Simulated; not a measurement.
# Ru2Nb2, a composed functional: a self-consistent calculation at fixed positions

Program: an electronic-structure code (development build), plane waves with its own PAW datasets. The cell is a crystal's, with a point defect. It was generated, and needn't be a real material.

## Input

Lengths are in Å, energies in eV and positions fractional. Keys for the starting density, mixing and convergence are left out.

```yaml
crystal:
  lattice:
    - [6.13307, -0.032277, 0.058095]
    - [-0.016138, 2.901069, -0.025904]
    - [0.032727, -0.029186, 3.420018]
  atoms:
    - { symbol: Ru, position: [0.026907, 0.026661, 0.037734] }
    - { symbol: Nb, position: [0.471411, 0.059184, 0.022307] }
    - { symbol: Nb, position: [0.243393, 0.501623, 0.53637] }
    - { symbol: Ru, position: [0.771521, 0.563573, 0.519697] }
kpoints:
  mp_grid: { grid: [3, 6, 5], shift: [0.5, 0.5, 0.5] }
magnetization:
  spin_polarized: false
scf:
  occupations: { method: fermi_dirac, width: 0.0697 }
  lower_state_search: "off"
hamiltonian:
  pseudopotentials: { kind: paw }
  xc: { exchange: { pbe: 0.51, slater: 0.49 }, correlation: lyp }
basis:
  ecutwfc: 420
```

## Result

- Free energy: -20533.1788 eV per cell, -5133.2947 eV per atom (its zero depends on the PAW datasets)
- Energy extrapolated to zero smearing: -20533.1375 eV per cell
- Valence electrons: 58
- k-points at the start of the run: 45
- Spin: not polarised

Electrons near each atom are the smooth valence density's integral over a sphere (radii in Å: Ru 1.40, Nb 1.40). The spheres may overlap, only waves up to 11 Å⁻¹ are summed, and the values aren't ionic charges.

| Atom | Electrons |
|---|---|
| Ru 1 | 15.50 |
| Nb 2 | 11.77 |
| Nb 3 | 12.04 |
| Ru 4 | 15.14 |

Long-wave Fourier components of the smooth valence density, as its integral over the cell times exp(-iG·r), in electrons:

| h k l | d, Å | Re | Im |
|---|---|---|---|
| 1 0 0 | 6.132 | 5.40 | -1.36 |
| 0 0 1 | 3.419 | -0.13 | -0.51 |
| 2 0 0 | 3.066 | -0.69 | 1.20 |
| 1 0 1 | 3.011 | 0.86 | -6.75 |
| 1 0 -1 | 2.963 | 1.25 | -4.54 |
| 0 1 0 | 2.901 | 0.19 | -0.25 |
| 1 -1 0 | 2.633 | 5.47 | -5.44 |
| 1 1 0 | 2.611 | -2.17 | -3.19 |
| 2 0 1 | 2.304 | 21.9 | -6.26 |
| 2 0 -1 | 2.261 | 22.2 | 1.90 |
| 0 1 -1 | 2.231 | 22.1 | -1.43 |
| 0 1 1 | 2.193 | 19.9 | -9.10 |
| 2 -1 0 | 2.118 | 19.6 | 2.85 |
| 1 -1 1 | 2.111 | 0.75 | -0.99 |

This state isn't known to be the ground state.
